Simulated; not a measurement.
# I4Tl2Ag2, a composed functional: a self-consistent calculation at fixed positions

Program: an electronic-structure code (development build), plane waves with its own PAW datasets. The cell is a known structure type with other elements put in, at an estimated volume, with no exact symmetry. It was generated, and needn't be a real material.

## Input

Lengths are in Å, energies in eV and positions fractional. Keys for the starting density, mixing and convergence are left out.

```yaml
crystal:
  lattice:
    - [-4.16220994, 4.13238281, 3.82379846]
    - [4.11978656, -4.13098916, 3.77609106]
    - [4.2470745, 4.21585371, -3.82228125]
  atoms:
    - { symbol: I, position: [0.720583, 0.202803, 0.899969] }
    - { symbol: I, position: [0.178019, 0.309783, 0.508071] }
    - { symbol: I, position: [0.314977, 0.830946, 0.135018] }
    - { symbol: I, position: [0.805237, 0.680724, 0.47076] }
    - { symbol: Tl, position: [0.266438, 0.277937, 0.013543] }
    - { symbol: Tl, position: [0.756287, 0.747992, 0.990699] }
    - { symbol: Ag, position: [0.238091, 0.721734, 0.501199] }
    - { symbol: Ag, position: [0.780437, 0.262294, 0.520106] }
kpoints:
  mp_grid: { grid: [3, 3, 3], shift: [0.0, 0.0, 0.0] }
magnetization:
  spin_polarized: false
scf:
  occupations: { method: gaussian, width: 0.0145 }
  lower_state_search: "off"
hamiltonian:
  pseudopotentials: { kind: paw }
  xc:
    exchange: { pbe: { weight: 1.0, kappa: 0.544, mu: 0.2578 } }
    correlation: pbe
basis:
  ecutwfc: 420
```

## Result

- Free energy: -68349.5164 eV per cell, -8543.6895 eV per atom (its zero depends on the PAW datasets)
- Energy extrapolated to zero smearing: -68349.5164 eV per cell
- Valence electrons: 132
- k-points at the start of the run: 14
- Spin: not polarised

Electrons near each atom are the smooth valence density's integral over a sphere (radii in Å: I 1.40, Tl 1.40, Ag 1.40). The spheres may overlap, only waves up to 11 Å⁻¹ are summed, and the values aren't ionic charges.

| Atom | Electrons |
|---|---|
| I 1 | 15.07 |
| I 2 | 15.12 |
| I 3 | 15.06 |
| I 4 | 15.08 |
| Tl 5 | 11.14 |
| Tl 6 | 11.13 |
| Ag 7 | 17.92 |
| Ag 8 | 17.94 |

Long-wave Fourier components of the smooth valence density, as its integral over the cell times exp(-iG·r), in electrons:

| h k l | d, Å | Re | Im |
|---|---|---|---|
| 0 0 1 | 5.970 | -19.8 | -2.34 |
| 1 -1 0 | 5.849 | -21.1 | 4.48 |
| 1 0 -1 | 5.656 | -3.53 | 0.08 |
| 1 0 0 | 5.621 | 6.57 | 1.35 |
| 0 1 -1 | 5.618 | 0.47 | -0.06 |
| 0 1 0 | 5.594 | -6.31 | -1.58 |
| 1 -1 -1 | 4.183 | 16.1 | -1.93 |
| 1 -1 1 | 4.173 | 7.91 | -4.71 |
| 1 1 -1 | 3.800 | 2.69 | -1.54 |
| 1 0 -2 | 3.391 | 35.8 | 1.12 |
| 0 1 -2 | 3.380 | -22.7 | -1.90 |
| 1 0 1 | 3.368 | -31.5 | 4.22 |
| 0 1 1 | 3.364 | 33.2 | -3.10 |
| 2 -1 -1 | 3.347 | -29.2 | -0.39 |

This state isn't known to be the ground state.
